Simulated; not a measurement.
# In4S8Mn2, PBE +U: a self-consistent calculation at fixed positions

Program: an electronic-structure code (development build), plane waves with its own PAW datasets. The cell is strained, with displaced atoms. It was generated, and needn't be a real material.

## Input

Lengths are in Å, energies in eV and positions fractional. Keys for the starting density, mixing and convergence are left out.

```yaml
crystal:
  lattice:
    - [0.032151, 5.314273, 5.250023]
    - [5.277178, 0.046789, 5.235385]
    - [5.299425, 5.321882, 0.024542]
  atoms:
    - { symbol: In, position: [0.623732, 0.622317, 0.632835] }
    - { symbol: In, position: [0.115289, 0.635934, 0.615058] }
    - { symbol: In, position: [0.642401, 0.609801, 0.113182] }
    - { symbol: In, position: [0.641368, 0.112281, 0.619422] }
    - { symbol: S, position: [0.386014, 0.366482, 0.385875] }
    - { symbol: S, position: [0.381264, 0.874011, 0.874186] }
    - { symbol: S, position: [0.386136, 0.383043, 0.865619] }
    - { symbol: S, position: [0.859485, 0.402677, 0.867983] }
    - { symbol: S, position: [0.858987, 0.379216, 0.373563] }
    - { symbol: S, position: [0.864608, 0.870075, 0.886811] }
    - { symbol: S, position: [0.396357, 0.843789, 0.373058] }
    - { symbol: S, position: [0.879326, 0.868623, 0.394489] }
    - { symbol: Mn, position: [0.97925, 0.008108, 0.995988], spin: 4.5 }
    - { symbol: Mn, position: [0.250006, 0.24915, 0.256229], spin: -4.5 }
kpoints:
  mp_grid: { grid: [3, 3, 3], shift: [0.5, 0.5, 0.5] }
magnetization:
  spin_polarized: true
scf:
  occupations: { method: fermi_dirac }
hamiltonian:
  pseudopotentials: { kind: paw }
  xc: pbe
  hubbard:
    sites: [{ species: Mn, l: d, u_eff: 3.51 }]
    projectors: all-electron-ortho-atomic
basis:
  ecutwfc: 420
```

## Result

- Free energy: -37410.9536 eV per cell, -2672.2110 eV per atom (its zero depends on the PAW datasets)
- Energy extrapolated to zero smearing: -37410.9535 eV per cell
- Valence electrons: 130
- k-points at the start of the run: 14
- Spin: collinear
- Total spin moment of the cell: about 0.0 μB

Electrons near each atom are the smooth valence density's integral over a sphere (radii in Å: In 1.40, S 1.32, Mn 1.40). The spheres may overlap, only waves up to 11 Å⁻¹ are summed, and the values aren't ionic charges. The spin moments are the program's own, from other spheres that don't overlap.

| Atom | Electrons | Spin moment, μB |
|---|---|---|
| In 1 | 11.53 | 0.00 |
| In 2 | 11.50 | 0.00 |
| In 3 | 11.58 | 0.00 |
| In 4 | 11.51 | 0.00 |
| S 5 | 5.45 | -0.01 |
| S 6 | 5.40 | 0.02 |
| S 7 | 5.41 | -0.01 |
| S 8 | 5.54 | 0.02 |
| S 9 | 5.47 | -0.01 |
| S 10 | 5.52 | 0.01 |
| S 11 | 5.42 | -0.02 |
| S 12 | 5.51 | 0.02 |
| Mn 13 | 14.19 | 4.06 |
| Mn 14 | 14.13 | -4.18 |

Long-wave Fourier components of the smooth valence density, as its integral over the cell times exp(-iG·r), in electrons:

| h k l | d, Å | Re | Im |
|---|---|---|---|
| 1 1 1 | 6.120 | -2.01 | -3.24 |
| 0 0 1 | 6.082 | -3.22 | 3.50 |
| 1 0 0 | 6.071 | -2.22 | 7.76 |
| 0 1 0 | 6.048 | -3.50 | 3.41 |
| 1 0 1 | 5.294 | -2.03 | 2.36 |
| 0 1 1 | 5.272 | -3.07 | 0.09 |
| 1 1 0 | 5.230 | 0.64 | 0.95 |
| 1 1 2 | 3.755 | 22.9 | 3.78 |
| 2 1 1 | 3.735 | 22.6 | -0.95 |
| 1 -1 0 | 3.717 | 23.0 | -0.12 |
| 1 2 1 | 3.716 | 22.9 | -0.02 |
| 1 0 -1 | 3.710 | 22.8 | 2.67 |
| 0 1 -1 | 3.707 | 22.9 | -0.91 |
| 2 1 2 | 3.204 | 20.9 | -17.2 |

This state isn't known to be the ground state.
